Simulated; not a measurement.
# Mn4Ge4Y4, r2SCAN with spin-orbit coupling: a self-consistent calculation at fixed positions

Program: an electronic-structure code (development build), plane waves with its own PAW datasets. The cell is strained, with displaced atoms. It was generated, and needn't be a real material.

## Input

Lengths are in Å, energies in eV and positions fractional. Keys for the starting density, mixing and convergence are left out.

```yaml
crystal:
  lattice:
    - [6.978682, -0.066554, 0.003243]
    - [-0.03881, 4.062187, -0.004524]
    - [0.003762, -0.008999, 8.021124]
  atoms:
    - { symbol: Mn, position: [0.140266, 0.252634, 0.05181] }
    - { symbol: Mn, position: [0.336133, 0.758874, 0.556236] }
    - { symbol: Mn, position: [0.657162, 0.236998, 0.448498] }
    - { symbol: Mn, position: [0.854355, 0.739202, 0.941395] }
    - { symbol: Ge, position: [0.270891, 0.236597, 0.370436] }
    - { symbol: Ge, position: [0.233226, 0.73887, 0.863622] }
    - { symbol: Ge, position: [0.777689, 0.244845, 0.133845] }
    - { symbol: Ge, position: [0.72615, 0.732397, 0.627537] }
    - { symbol: "Y", position: [0.024524, 0.245013, 0.683724] }
    - { symbol: "Y", position: [0.486664, 0.743622, 0.177263] }
    - { symbol: "Y", position: [0.516023, 0.262741, 0.8163] }
    - { symbol: "Y", position: [0.974865, 0.76043, 0.315981] }
kpoints:
  mp_grid: { grid: [3, 5, 3], shift: [0.5, 0.0, 0.5] }
magnetization:
  noncollinear: true
  spin_orbit: true
scf:
  occupations: { method: cold, width: 0.0475 }
hamiltonian:
  pseudopotentials: { kind: paw_fr }
  xc: r2scan
basis:
  ecutwfc: 500
```

## Result

- Free energy: -48233.4529 eV per cell, -4019.4544 eV per atom (its zero depends on the PAW datasets)
- Energy extrapolated to zero smearing: -48233.4520 eV per cell
- Valence electrons: 160
- k-points at the start of the run: 23
- Spin: spinor wavefunctions, with every site's spin moment under 0.01 μB

Electrons near each atom are the smooth valence density's integral over a sphere (radii in Å: Mn 1.40, Ge 1.40, Y 1.40). The spheres may overlap, only waves up to 11 Å⁻¹ are summed, and the values aren't ionic charges.

| Atom | Electrons |
|---|---|
| Mn 1 | 14.39 |
| Mn 2 | 14.42 |
| Mn 3 | 14.42 |
| Mn 4 | 14.38 |
| Ge 5 | 13.16 |
| Ge 6 | 13.23 |
| Ge 7 | 13.22 |
| Ge 8 | 13.18 |
| Y 9 | 8.92 |
| Y 10 | 8.87 |
| Y 11 | 8.91 |
| Y 12 | 8.92 |

Long-wave Fourier components of the smooth valence density, as the integral over the cell of the density times exp(-iG·r), in electrons:

| h k l | d, Å | Re | Im |
|---|---|---|---|
| 0 0 1 | 8.021 | -0.52 | 1.16 |
| 1 0 0 | 6.978 | 2.35 | 0.02 |
| 1 0 1 | 5.267 | 21.7 | -0.45 |
| 1 0 -1 | 5.262 | 17.6 | 1.00 |
| 0 1 0 | 4.062 | -0.23 | -0.06 |
| 0 0 2 | 4.011 | 15.3 | -0.20 |
| 0 1 -1 | 3.627 | 20.9 | 3.05 |
| 0 1 1 | 3.620 | -27.0 | -3.17 |
| 1 -1 0 | 3.540 | -0.75 | -0.33 |
| 2 0 0 | 3.489 | -31.6 | 0.25 |
| 1 1 0 | 3.482 | 0.66 | -2.06 |
| 1 0 2 | 3.478 | 16.7 | 0.43 |
| 1 0 -2 | 3.476 | -15.0 | 0.28 |
| 1 -1 1 | 3.241 | 7.04 | 2.45 |

A later search on this cell and these settings reached a state 567 meV per atom lower, so the state above isn't the ground state.
